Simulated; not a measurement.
# PrPb, PBE: a self-consistent calculation at fixed positions

Program: an electronic-structure code (development build), plane waves with its own PAW datasets. The cell is a known structure type with other elements put in, then strained and with its atoms displaced. It was generated, and needn't be a real material.

## Input

Lengths are in Å, energies in eV and positions fractional. Keys for the starting density, mixing and convergence are left out.

```yaml
crystal:
  lattice:
    - [4.040514, 0.015442, -0.030909]
    - [0.015442, 4.021183, -0.006454]
    - [-0.030909, -0.006454, 4.062181]
  atoms:
    - { symbol: Pr, position: [0.52048, 0.580587, 0.474388], spin: 2.0 }
    - { symbol: Pb, position: [0.031076, 0.002145, 0.062278] }
kpoints:
  mp_grid: { grid: [5, 5, 5], shift: [0.0, 0.5, 0.5] }
magnetization:
  spin_polarized: true
scf:
  occupations: { method: fermi_dirac }
hamiltonian:
  pseudopotentials: { kind: paw }
  xc: pbe
basis:
  ecutwfc: 420
```

## Result

- Free energy: -18841.7556 eV per cell, -9420.8778 eV per atom (its zero depends on the PAW datasets)
- Energy extrapolated to zero smearing: -18841.6725 eV per cell
- Valence electrons: 27
- k-points at the start of the run: 63
- Spin: collinear
- Total spin moment of the cell: about 2.5 μB

Electrons near each atom are the smooth valence density's integral over a sphere (radii in Å: Pr 1.40, Pb 1.40). The spheres may overlap, only waves up to 11 Å⁻¹ are summed, and the values aren't ionic charges. The spin moments are the program's own, from other spheres that don't overlap.

| Atom | Electrons | Spin moment, μB |
|---|---|---|
| Pr 1 | 10.44 | 2.31 |
| Pb 2 | 12.12 | 0.01 |

Long-wave Fourier components of the smooth valence density, as its integral over the cell times exp(-iG·r), in electrons:

| h k l | d, Å | Re | Im |
|---|---|---|---|
| 0 0 1 | 4.062 | 1.22 | -5.03 |
| 1 0 0 | 4.040 | 1.73 | -0.88 |
| 0 1 0 | 4.021 | 2.86 | 3.70 |
| 1 0 -1 | 2.886 | 12.1 | -0.14 |
| 0 1 -1 | 2.862 | 10.7 | -0.66 |
| 1 1 0 | 2.861 | 11.2 | -4.59 |
| 0 1 1 | 2.853 | 11.4 | -4.56 |
| 1 0 1 | 2.843 | 11.0 | -3.71 |
| 1 -1 0 | 2.839 | 11.7 | 0.65 |
| 1 1 -1 | 2.353 | 2.67 | 3.71 |
| 1 -1 -1 | 2.336 | 1.62 | 0.31 |
| 1 1 1 | 2.325 | 1.12 | -1.33 |
| 1 -1 1 | 2.318 | 1.26 | -4.78 |
| 0 0 2 | 2.031 | 5.58 | -2.20 |

This state isn't known to be the ground state. An open f shell has many self-consistent states, and a run often ends in a higher one.
